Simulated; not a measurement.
# Co2O4Ag2, a composed functional: a self-consistent calculation at fixed positions

Program: an electronic-structure code (development build), plane waves with its own PAW datasets. The cell is a known structure type with other elements put in, at an estimated volume. It was generated, and needn't be a real material.

## Input

Lengths are in Å, energies in eV and positions fractional. Keys for the starting density, mixing and convergence are left out.

```yaml
crystal:
  lattice:
    - [1.499049, 2.596427, 0.0]
    - [-1.499049, 2.596427, 0.0]
    - [0.0, 0.0, 12.228173]
  atoms:
    - { symbol: Co, position: [0.0, 0.0, 0.0] }
    - { symbol: Co, position: [0.0, 0.0, 0.5] }
    - { symbol: O, position: [0.3333, 0.3334, 0.0833] }
    - { symbol: O, position: [0.6666, 0.6667, 0.5833] }
    - { symbol: O, position: [0.3333, 0.3334, 0.4167] }
    - { symbol: O, position: [0.6667, 0.6667, 0.9167] }
    - { symbol: Ag, position: [0.3333, 0.3334, 0.25] }
    - { symbol: Ag, position: [0.6666, 0.6667, 0.75] }
kpoints:
  mp_grid: { grid: [4, 4, 1], shift: [0, 0, 0] }
magnetization:
  spin_polarized: false
scf:
  occupations: { method: fermi_dirac }
hamiltonian:
  pseudopotentials: { kind: paw }
  xc:
    exchange: pbe
    correlation: pbe
    exx: [{ coeff: 0.391, omega: 0.458 }, { coeff: 0.123 }]
basis:
  ecutwfc: 420
```

## Result

The hybrid ran on the mesh above. Its free energy and density were then corrected to a 7×7×2 mesh, by adding the change that a PBE run showed between the two meshes.

- Free energy: -27702.7542 eV per cell, -3462.8443 eV per atom (its zero depends on the PAW datasets)
- Valence electrons: 96
- k-points at the start of the run: 10
- Spin: not polarised

Electrons near each atom are the smooth valence density's integral over a sphere (radii in Å: Co 1.39, O 0.95, Ag 1.40). The spheres may overlap, only waves up to 11 Å⁻¹ are summed, and the values aren't ionic charges.

| Atom | Electrons |
|---|---|
| Co 1 | 16.97 |
| Co 2 | 16.97 |
| O 3 | 5.71 |
| O 4 | 5.71 |
| O 5 | 5.71 |
| O 6 | 5.71 |
| Ag 7 | 18.24 |
| Ag 8 | 18.24 |

Long-wave Fourier components of the smooth valence density, as its integral over the cell times exp(-iG·r), in electrons:

| h k l | d, Å | Re | Im |
|---|---|---|---|
| 0 0 2 | 6.114 | 8.25 | 0.00 |
| 0 0 4 | 3.057 | 41.6 | 0.00 |
| 0 1 0 | 2.596 | 3.65 | 0.01 |
| 1 0 0 | 2.596 | 3.64 | 0.00 |
| 1 1 0 | 2.596 | 3.65 | 0.00 |
| 0 1 1 | 2.540 | -25.9 | 0.01 |
| 0 1 -1 | 2.540 | 25.9 | -0.01 |
| 1 0 1 | 2.540 | -25.9 | -0.01 |
| 1 0 -1 | 2.540 | 25.9 | 0.01 |
| 1 1 1 | 2.540 | 25.9 | 0.00 |
| 1 1 -1 | 2.540 | -25.9 | 0.00 |
| 0 1 2 | 2.390 | 28.4 | 0.00 |
| 0 1 -2 | 2.390 | 28.4 | 0.00 |
| 1 0 2 | 2.390 | 28.4 | 0.00 |

This state isn't known to be the ground state.
